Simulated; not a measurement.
# W2Hg2O8, r2SCAN: a self-consistent calculation at fixed positions

Program: an electronic-structure code (development build), plane waves with its own PAW datasets. The cell matches entry 2012578 of the Crystallography Open Database, at 1.008 times its volume per atom.

## Input

Lengths are in Å, energies in eV and positions fractional. Keys for the starting density, mixing and convergence are left out.

```yaml
crystal:
  lattice:
    - [5.70492362, 3.01208697, 0.0]
    - [5.70492362, -3.01208697, 0.0]
    - [2.03270774, 0.0, -4.7422093]
  atoms:
    - { symbol: W, position: [0.1868, 0.8132, 0.75] }
    - { symbol: W, position: [0.8132, 0.1868, 0.25] }
    - { symbol: Hg, position: [0.5, 0.0, 0.0] }
    - { symbol: Hg, position: [0.0, 0.5, 0.5] }
    - { symbol: O, position: [0.1884, 0.0048, 0.9709] }
    - { symbol: O, position: [0.9952, 0.8116, 0.5291] }
    - { symbol: O, position: [0.8116, 0.9952, 0.0291] }
    - { symbol: O, position: [0.0048, 0.1884, 0.4709] }
    - { symbol: O, position: [0.4811, 0.7491, 0.5277] }
    - { symbol: O, position: [0.2509, 0.5189, 0.9723] }
    - { symbol: O, position: [0.5189, 0.2509, 0.4723] }
    - { symbol: O, position: [0.7491, 0.4811, 0.0277] }
kpoints:
  mp_grid: { grid: [4, 4, 4], shift: [0.0, 0.0, 0.5] }
magnetization:
  spin_polarized: false
scf:
  occupations: { method: fermi_dirac }
  lower_state_search: "off"
hamiltonian:
  pseudopotentials: { kind: paw }
  xc: r2scan
basis:
  ecutwfc: 500
```

## Result

- Free energy: -52998.5535 eV per cell, -4416.5461 eV per atom (its zero depends on the PAW datasets)
- Energy extrapolated to zero smearing: -52998.5535 eV per cell
- Valence electrons: 116
- k-points at the start of the run: 20
- Spin: not polarised

Electrons near each atom are the smooth valence density's integral over a sphere (radii in Å: W 1.40, Hg 1.40, O 0.95). The spheres may overlap, only waves up to 11 Å⁻¹ are summed, and the values aren't ionic charges.

| Atom | Electrons |
|---|---|
| W 1 | 13.71 |
| W 2 | 13.71 |
| Hg 3 | 18.56 |
| Hg 4 | 18.56 |
| O 5 | 5.80 |
| O 6 | 5.80 |
| O 7 | 5.80 |
| O 8 | 5.80 |
| O 9 | 5.78 |
| O 10 | 5.78 |
| O 11 | 5.78 |
| O 12 | 5.78 |

Long-wave Fourier components of the smooth valence density, as its integral over the cell times exp(-iG·r), in electrons:

| h k l | d, Å | Re | Im |
|---|---|---|---|
| 1 1 0 | 5.244 | -1.60 | 0.00 |
| 0 1 0 | 5.224 | 12.3 | 0.00 |
| 1 0 0 | 5.224 | 12.3 | 0.00 |
| 0 1 1 | 3.914 | 5.68 | 0.00 |
| 1 0 1 | 3.914 | -5.68 | 0.00 |
| 0 1 -1 | 3.212 | 40.1 | 0.00 |
| 1 0 -1 | 3.212 | -40.1 | 0.00 |
| 1 2 1 | 3.067 | -38.7 | 0.00 |
| 2 1 1 | 3.067 | 38.7 | 0.00 |
| 1 2 0 | 3.023 | 8.51 | 0.00 |
| 2 1 0 | 3.023 | 8.51 | 0.00 |
| 1 -1 0 | 3.012 | -29.9 | 0.00 |
| 2 2 0 | 2.622 | 6.33 | 0.00 |
| 0 2 0 | 2.612 | 15.6 | 0.00 |

This state isn't known to be the ground state.
